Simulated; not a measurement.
# Yb4Se4, r2SCAN +U: a self-consistent calculation at fixed positions

Program: an electronic-structure code (development build), plane waves with its own PAW datasets. The cell is strained, with displaced atoms. It was generated, and needn't be a real material.

## Input

Lengths are in Å, energies in eV and positions fractional. Keys for the starting density, mixing and convergence are left out.

```yaml
crystal:
  lattice:
    - [-2.993827, 5.934722, 3.005084]
    - [2.94327, -2.950182, 5.925254]
    - [3.024347, 2.992349, -0.019455]
  atoms:
    - { symbol: Yb, position: [0.250057, 0.392249, 0.912256] }
    - { symbol: Yb, position: [0.255731, 0.911484, 0.341045] }
    - { symbol: Yb, position: [0.775223, 0.12916, 0.620466] }
    - { symbol: Yb, position: [0.788207, 0.607517, 0.101113] }
    - { symbol: Se, position: [0.032045, 0.965117, 0.968783] }
    - { symbol: Se, position: [0.988077, 0.482106, 0.506319] }
    - { symbol: Se, position: [0.462352, 0.764676, 0.770053] }
    - { symbol: Se, position: [0.509142, 0.287613, 0.184729] }
kpoints:
  mp_grid: { grid: [3, 3, 5], shift: [0.5, 0.0, 0.0] }
magnetization:
  spin_polarized: true
scf:
  occupations: { method: fermi_dirac, width: 0.0383 }
hamiltonian:
  pseudopotentials: { kind: paw }
  xc: r2scan
  hubbard:
    projectors: all-electron-ortho-atomic
    sites: [{ species: Yb, l: f, u_eff: 4.15 }]
basis:
  ecutwfc: 500
```

## Result

- Free energy: -77151.4558 eV per cell, -9643.9320 eV per atom (its zero depends on the PAW datasets)
- Energy extrapolated to zero smearing: -77151.4558 eV per cell
- Valence electrons: 160
- k-points at the start of the run: 23
- Spin: collinear, with every site's spin moment under 0.01 μB

Electrons near each atom are the smooth valence density's integral over a sphere (radii in Å: Yb 1.40, Se 1.40). The spheres may overlap, only waves up to 11 Å⁻¹ are summed, and the values aren't ionic charges.

| Atom | Electrons |
|---|---|
| Yb 1 | 22.13 |
| Yb 2 | 22.19 |
| Yb 3 | 22.06 |
| Yb 4 | 22.13 |
| Se 5 | 15.25 |
| Se 6 | 15.27 |
| Se 7 | 15.15 |
| Se 8 | 15.22 |

Long-wave Fourier components of the smooth valence density, as its integral over the cell times exp(-iG·r), in electrons:

| h k l | d, Å | Re | Im |
|---|---|---|---|
| 0 1 0 | 7.142 | -2.87 | -2.40 |
| 1 0 0 | 6.907 | 7.88 | -5.41 |
| 1 -1 0 | 5.441 | -5.74 | -9.21 |
| 1 1 0 | 4.596 | 4.20 | -5.43 |
| 0 0 1 | 4.082 | 14.0 | -0.26 |
| 1 0 1 | 4.050 | -9.21 | -6.02 |
| 0 1 1 | 3.616 | -11.7 | 6.81 |
| 1 -1 1 | 3.605 | -8.43 | -14.1 |
| 0 2 0 | 3.571 | 15.0 | 13.9 |
| 0 1 -1 | 3.476 | -24.2 | 2.39 |
| 2 0 0 | 3.454 | -23.0 | 16.3 |
| 1 1 1 | 3.446 | -22.7 | 15.3 |
| 1 -2 0 | 3.414 | -24.0 | -0.56 |
| 2 -1 0 | 3.336 | 3.94 | -11.2 |

This state isn't known to be the ground state.
